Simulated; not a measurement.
# CeZn2Mg, PBE: a self-consistent calculation at fixed positions

Program: an electronic-structure code (development build), plane waves with its own PAW datasets. The cell matches entry 2214423 of the Crystallography Open Database, at 1.003 times its volume per atom.

## Input

Lengths are in Å, energies in eV and positions fractional. Keys for the starting density, mixing and convergence are left out.

```yaml
crystal:
  lattice:
    - [0.0, 3.521092, 3.521092]
    - [3.521092, 0.0, 3.521092]
    - [3.521092, 3.521092, 0.0]
  atoms:
    - { symbol: Ce, position: [0.0, 0.0, 0.0] }
    - { symbol: Zn, position: [0.25, 0.25, 0.25] }
    - { symbol: Zn, position: [0.75, 0.75, 0.75] }
    - { symbol: Mg, position: [0.5, 0.5, 0.5] }
kpoints:
  mp_grid: { grid: [5, 5, 5], shift: [0.0, 0.0, 0.0] }
magnetization:
  spin_polarized: false
scf:
  occupations: { method: fermi_dirac }
  lower_state_search: "off"
hamiltonian:
  pseudopotentials: { kind: paw }
  xc: pbe
basis:
  ecutwfc: 420
```

## Result

- Free energy: -15138.6630 eV per cell, -3784.6657 eV per atom (its zero depends on the PAW datasets)
- Energy extrapolated to zero smearing: -15138.5595 eV per cell
- Valence electrons: 46
- k-points at the start of the run: 10
- Spin: not polarised

Electrons near each atom are the smooth valence density's integral over a sphere (radii in Å: Ce 1.40, Zn 1.40, Mg 1.40). The spheres may overlap, only waves up to 11 Å⁻¹ are summed, and the values aren't ionic charges.

| Atom | Electrons |
|---|---|
| Ce 1 | 9.31 |
| Zn 2 | 11.15 |
| Zn 3 | 11.15 |
| Mg 4 | 8.83 |

Long-wave Fourier components of the smooth valence density, as its integral over the cell times exp(-iG·r), in electrons:

| h k l | d, Å | Re | Im |
|---|---|---|---|
| 0 1 0 | 4.066 | -1.19 | 0.00 |
| 1 0 0 | 4.066 | -1.19 | 0.00 |
| 0 0 1 | 4.066 | -1.19 | 0.00 |
| 1 1 1 | 4.066 | -1.19 | 0.00 |
| 1 1 0 | 3.521 | -4.98 | 0.00 |
| 0 1 1 | 3.521 | -4.98 | 0.00 |
| 1 0 1 | 3.521 | -4.98 | 0.00 |
| 1 -1 0 | 2.490 | 24.5 | 0.00 |
| 1 2 1 | 2.490 | 24.5 | 0.00 |
| 2 1 1 | 2.490 | 24.5 | 0.00 |
| 0 1 -1 | 2.490 | 24.5 | 0.00 |
| 1 0 -1 | 2.490 | 24.5 | 0.00 |
| 1 1 2 | 2.490 | 24.5 | 0.00 |
| 1 2 0 | 2.123 | -3.97 | 0.00 |

This state isn't known to be the ground state.
